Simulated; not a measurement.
# O9BaTa2Bi2, a composed functional: a self-consistent calculation at fixed positions

Program: an electronic-structure code (development build), plane waves with its own PAW datasets. The cell is a slab in vacuum. It was generated, and needn't be a real material.

## Input

Lengths are in Å, energies in eV and positions fractional. Keys for the starting density, mixing and convergence are left out.

```yaml
crystal:
  lattice:
    - [3.983907, 0.0, 0.0]
    - [1.998225, -13.170093, 0.0]
    - [0.0, 0.0, 15.000247]
  atoms:
    - { symbol: O, position: [0.296197, 0.36005, 0.208036] }
    - { symbol: O, position: [0.678103, 0.690904, 0.029978] }
    - { symbol: Ba, position: [0.957239, 0.020615, 0.120927] }
    - { symbol: Ta, position: [0.370436, 0.211167, 0.230024] }
    - { symbol: Ta, position: [0.547612, 0.833014, 0.003992] }
    - { symbol: O, position: [0.481333, 0.036988, 0.25244] }
    - { symbol: O, position: [0.729394, 0.522687, 0.190014] }
    - { symbol: O, position: [0.240742, 0.512643, 0.060084] }
    - { symbol: O, position: [0.912925, 0.192721, 0.227668] }
    - { symbol: O, position: [0.38548, 0.183102, 0.097586] }
    - { symbol: O, position: [0.075542, 0.847198, 0.018074] }
    - { symbol: O, position: [0.565163, 0.8658, 0.134319] }
    - { symbol: Bi, position: [0.227747, 0.630283, 0.16925] }
    - { symbol: Bi, position: [0.787299, 0.409188, 0.069047] }
kpoints:
  mp_grid: { grid: [5, 2, 1], shift: [0.5, 0.0, 0.0] }
magnetization:
  spin_polarized: false
scf:
  occupations: { method: methfessel_paxton, width: 0.1498 }
  lower_state_search: "off"
hamiltonian:
  pseudopotentials: { kind: paw }
  xc:
    exchange: { pbe: { weight: 1.0, kappa: 1.206, mu: 0.2273 } }
    correlation: { pbe: { weight: 1.0, beta: 0.0778 } }
basis:
  ecutwfc: 420
```

## Result

- Free energy: -55796.3721 eV per cell, -3985.4552 eV per atom (its zero depends on the PAW datasets)
- Energy extrapolated to zero smearing: -55796.3728 eV per cell
- Valence electrons: 120
- k-points at the start of the run: 6
- Spin: not polarised

Electrons near each atom are the smooth valence density's integral over a sphere (radii in Å: O 0.95, Ba 1.40, Ta 1.40, Bi 1.40). The spheres may overlap, only waves up to 11 Å⁻¹ are summed, and the values aren't ionic charges.

| Atom | Electrons |
|---|---|
| O 1 | 5.54 |
| O 2 | 5.55 |
| Ba 3 | 7.38 |
| Ta 4 | 11.45 |
| Ta 5 | 11.61 |
| O 6 | 5.45 |
| O 7 | 5.47 |
| O 8 | 5.52 |
| O 9 | 5.76 |
| O 10 | 5.56 |
| O 11 | 5.75 |
| O 12 | 5.53 |
| Bi 13 | 12.47 |
| Bi 14 | 12.43 |

Long-wave Fourier components of the smooth valence density, as its integral over the cell times exp(-iG·r), in electrons:

| h k l | d, Å | Re | Im |
|---|---|---|---|
| 0 0 1 | 15.000 | 71.6 | -73.3 |
| 0 1 0 | 13.170 | -3.43 | -0.63 |
| 0 1 1 | 9.897 | -20.1 | 16.7 |
| 0 1 -1 | 9.897 | 9.73 | 10.7 |
| 0 0 2 | 7.500 | -1.91 | -59.8 |
| 0 2 0 | 6.585 | -2.64 | 0.81 |
| 0 1 2 | 6.517 | -3.08 | 37.7 |
| 0 1 -2 | 6.517 | -0.95 | 17.6 |
| 0 2 1 | 6.030 | -13.3 | 11.7 |
| 0 2 -1 | 6.030 | 11.9 | 12.9 |
| 0 0 3 | 5.000 | -11.1 | -8.68 |
| 0 2 2 | 4.948 | -2.49 | 20.1 |
| 0 2 -2 | 4.948 | 2.49 | 31.9 |
| 0 1 3 | 4.675 | 20.0 | 21.9 |

This state isn't known to be the ground state.
